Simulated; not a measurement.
# Mn2F4, r2SCAN: a self-consistent calculation at fixed positions

Program: an electronic-structure code (development build), plane waves with its own PAW datasets. The cell is a known structure type with other elements put in, at an estimated volume. It was generated, and needn't be a real material.

## Input

Lengths are in Å, energies in eV and positions fractional. Keys for the starting density, mixing and convergence are left out.

```yaml
crystal:
  lattice:
    - [4.97533587, 0.0, 0.0]
    - [0.0, 4.97533587, 0.0]
    - [0.0, 0.0, 3.27054538]
  atoms:
    - { symbol: Mn, position: [0.0, 0.0, 0.0], spin: 5.0 }
    - { symbol: Mn, position: [0.5, 0.5, 0.5], spin: -5.0 }
    - { symbol: F, position: [0.304, 0.304, 0.0] }
    - { symbol: F, position: [0.696, 0.696, 0.0] }
    - { symbol: F, position: [0.804, 0.196, 0.5] }
    - { symbol: F, position: [0.196, 0.804, 0.5] }
kpoints:
  mp_grid: { grid: [4, 4, 6], shift: [0.5, 0.5, 0.5] }
magnetization:
  spin_polarized: true
scf:
  occupations: { method: fermi_dirac }
hamiltonian:
  pseudopotentials: { kind: paw }
  xc: r2scan
basis:
  ecutwfc: 500
```

## Result

- Free energy: -11052.7437 eV per cell, -1842.1240 eV per atom (its zero depends on the PAW datasets)
- Energy extrapolated to zero smearing: -11052.7437 eV per cell
- Valence electrons: 58
- k-points at the start of the run: 18
- Spin: collinear
- Total spin moment of the cell: about 0.0 μB

Electrons near each atom are the smooth valence density's integral over a sphere (radii in Å: Mn 1.40, F 0.96). The spheres may overlap, only waves up to 11 Å⁻¹ are summed, and the values aren't ionic charges. The spin moments are the program's own, from other spheres that don't overlap.

| Atom | Electrons | Spin moment, μB |
|---|---|---|
| Mn 1 | 14.00 | 4.27 |
| Mn 2 | 14.00 | -4.27 |
| F 3 | 6.75 | -0.03 |
| F 4 | 6.75 | -0.03 |
| F 5 | 6.75 | 0.03 |
| F 6 | 6.75 | 0.03 |

Long-wave Fourier components of the smooth valence density, as its integral over the cell times exp(-iG·r), in electrons:

| h k l | d, Å | Re | Im |
|---|---|---|---|
| 1 1 0 | 3.518 | 24.9 | 0.00 |
| 1 -1 0 | 3.518 | 24.9 | 0.00 |
| 0 1 1 | 2.733 | 12.6 | 0.00 |
| 0 1 -1 | 2.733 | 12.6 | 0.00 |
| 1 0 1 | 2.733 | 12.6 | 0.00 |
| 1 0 -1 | 2.733 | 12.6 | 0.00 |
| 0 2 0 | 2.488 | 3.19 | 0.00 |
| 2 0 0 | 2.488 | 3.19 | 0.00 |
| 1 1 1 | 2.395 | -17.0 | 0.00 |
| 1 1 -1 | 2.395 | -17.0 | 0.00 |
| 1 -1 1 | 2.395 | 17.0 | 0.00 |
| 1 -1 -1 | 2.395 | 17.0 | 0.00 |
| 1 2 0 | 2.225 | 10.6 | 0.00 |
| 1 -2 0 | 2.225 | -10.6 | 0.00 |

This state isn't known to be the ground state.
